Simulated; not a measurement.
# Ir2Sc2Ag4Tb4, PBE: a self-consistent calculation at fixed positions

Program: an electronic-structure code (development build), plane waves with its own PAW datasets. The cell is a stack of two films. It was generated, and needn't be a real material.

## Input

Lengths are in Å, energies in eV and positions fractional. Keys for the starting density, mixing and convergence are left out.

```yaml
crystal:
  lattice:
    - [3.441676, -0.009692, -0.024621]
    - [-0.009692, 3.524644, -0.050311]
    - [-0.160727, -0.32843, 22.169136]
  atoms:
    - { symbol: Ir, position: [0.63507, 0.208647, 0.099552] }
    - { symbol: Ir, position: [0.616621, 0.203957, 0.226156] }
    - { symbol: Sc, position: [0.129395, 0.70835, 0.031143] }
    - { symbol: Sc, position: [0.124075, 0.679193, 0.159556] }
    - { symbol: Ag, position: [0.598855, 0.23559, 0.402374] }
    - { symbol: Ag, position: [0.606654, 0.235858, 0.584419] }
    - { symbol: Ag, position: [0.592703, 0.224904, 0.767244] }
    - { symbol: Ag, position: [0.607589, 0.226726, 0.946832] }
    - { symbol: Tb, position: [0.089416, 0.737133, 0.314225] }
    - { symbol: Tb, position: [0.09438, 0.724695, 0.494733] }
    - { symbol: Tb, position: [0.083104, 0.731712, 0.674364] }
    - { symbol: Tb, position: [0.089781, 0.718355, 0.853393] }
kpoints:
  mp_grid: { grid: [5, 5, 1], shift: [0.0, 0.0, 0.0] }
magnetization:
  spin_polarized: false
scf:
  occupations: { method: fermi_dirac }
  lower_state_search: "off"
hamiltonian:
  pseudopotentials: { kind: paw }
  xc: pbe
basis:
  ecutwfc: 420
```

## Result

- Free energy: -98264.7140 eV per cell, -8188.7262 eV per atom (its zero depends on the PAW datasets)
- Energy extrapolated to zero smearing: -98262.9965 eV per cell
- Valence electrons: 208
- k-points at the start of the run: 13
- Spin: not polarised

Electrons near each atom are the smooth valence density's integral over a sphere (radii in Å: Ir 1.40, Sc 1.40, Ag 1.40, Tb 1.40). The spheres may overlap, only waves up to 11 Å⁻¹ are summed, and the values aren't ionic charges.

| Atom | Electrons |
|---|---|
| Ir 1 | 15.96 |
| Ir 2 | 15.83 |
| Sc 3 | 9.51 |
| Sc 4 | 9.76 |
| Ag 5 | 18.11 |
| Ag 6 | 18.12 |
| Ag 7 | 18.12 |
| Ag 8 | 18.06 |
| Tb 9 | 16.88 |
| Tb 10 | 16.87 |
| Tb 11 | 16.86 |
| Tb 12 | 16.87 |

Long-wave Fourier components of the smooth valence density, as its integral over the cell times exp(-iG·r), in electrons:

| h k l | d, Å | Re | Im |
|---|---|---|---|
| 0 0 1 | 22.160 | -2.55 | -0.40 |
| 0 0 2 | 11.080 | -3.43 | -0.15 |
| 0 0 3 | 7.387 | -4.03 | -0.53 |
| 0 0 4 | 5.540 | -5.39 | -1.34 |
| 0 0 5 | 4.432 | -0.85 | 4.94 |
| 0 0 6 | 3.693 | -5.76 | 6.09 |
| 0 1 0 | 3.523 | 0.87 | -13.0 |
| 0 1 -1 | 3.496 | 3.53 | -6.05 |
| 0 1 1 | 3.464 | -1.40 | -9.12 |
| 1 0 0 | 3.441 | -7.13 | 11.7 |
| 1 0 -1 | 3.408 | -7.82 | 2.36 |
| 1 0 1 | 3.393 | -4.41 | 5.45 |
| 0 1 -2 | 3.386 | 2.69 | -4.74 |
| 0 1 2 | 3.330 | -6.24 | -5.76 |

This state isn't known to be the ground state.
